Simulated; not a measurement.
# Mg4Zn8, r2SCAN: a self-consistent calculation at fixed positions

Program: an electronic-structure code (development build), plane waves with its own PAW datasets. The cell is a slab in vacuum. It was generated, and needn't be a real material.

## Input

Lengths are in Å, energies in eV and positions fractional. Keys for the starting density, mixing and convergence are left out.

```yaml
crystal:
  lattice:
    - [8.46327, 0.0, 0.0]
    - [0.213837, 5.111217, 0.0]
    - [0.0, 0.0, 15.642527]
  atoms:
    - { symbol: Mg, position: [0.091954, 0.786938, 0.236437] }
    - { symbol: Mg, position: [0.548478, 0.732215, 0.051006] }
    - { symbol: Mg, position: [0.437304, 0.749809, 0.234715] }
    - { symbol: Mg, position: [0.938272, 0.7218, 0.049327] }
    - { symbol: Zn, position: [0.032598, 0.226071, 0.141867] }
    - { symbol: Zn, position: [0.479615, 0.256279, 0.152875] }
    - { symbol: Zn, position: [0.259079, 0.509017, 0.086385] }
    - { symbol: Zn, position: [0.745484, 0.562718, 0.181441] }
    - { symbol: Zn, position: [0.246774, 0.274606, 0.255222] }
    - { symbol: Zn, position: [0.71342, 0.096119, 0.183467] }
    - { symbol: Zn, position: [0.252641, 0.066294, 0.089862] }
    - { symbol: Zn, position: [0.751185, 0.268992, 0.042657] }
kpoints:
  mp_grid: { grid: [2, 4, 1], shift: [0.5, 0.5, 0.0] }
magnetization:
  spin_polarized: false
scf:
  occupations: { method: fermi_dirac }
  lower_state_search: "off"
hamiltonian:
  pseudopotentials: { kind: paw }
  xc: r2scan
basis:
  ecutwfc: 500
```

## Result

- Free energy: -34305.7350 eV per cell, -2858.8112 eV per atom (its zero depends on the PAW datasets)
- Energy extrapolated to zero smearing: -34305.6568 eV per cell
- Valence electrons: 136
- k-points at the start of the run: 4
- Spin: not polarised

Electrons near each atom are the smooth valence density's integral over a sphere (radii in Å: Mg 1.40, Zn 1.40). The spheres may overlap, only waves up to 11 Å⁻¹ are summed, and the values aren't ionic charges.

| Atom | Electrons |
|---|---|
| Mg 1 | 8.79 |
| Mg 2 | 8.80 |
| Mg 3 | 8.82 |
| Mg 4 | 8.76 |
| Zn 5 | 11.46 |
| Zn 6 | 11.64 |
| Zn 7 | 11.38 |
| Zn 8 | 11.25 |
| Zn 9 | 11.17 |
| Zn 10 | 11.46 |
| Zn 11 | 11.53 |
| Zn 12 | 11.16 |

Long-wave Fourier components of the smooth valence density, as its integral over the cell times exp(-iG·r), in electrons:

| h k l | d, Å | Re | Im |
|---|---|---|---|
| 0 0 1 | 15.643 | 75.4 | -93.4 |
| 1 0 0 | 8.456 | -4.65 | -6.48 |
| 0 0 2 | 7.821 | -15.9 | -78.1 |
| 1 0 1 | 7.439 | -11.1 | 8.46 |
| 1 0 -1 | 7.439 | 7.76 | -0.20 |
| 1 0 2 | 5.742 | 4.95 | 13.2 |
| 1 0 -2 | 5.742 | 1.85 | 7.08 |
| 0 0 3 | 5.214 | -28.0 | -16.8 |
| 0 1 0 | 5.111 | -4.16 | -13.6 |
| 0 1 1 | 4.858 | -15.2 | -7.27 |
| 0 1 -1 | 4.858 | 7.35 | -9.37 |
| 1 1 0 | 4.457 | -1.28 | -2.18 |
| 1 0 3 | 4.438 | 6.08 | -4.83 |
| 1 0 -3 | 4.438 | 1.78 | -0.72 |

This state isn't known to be the ground state.
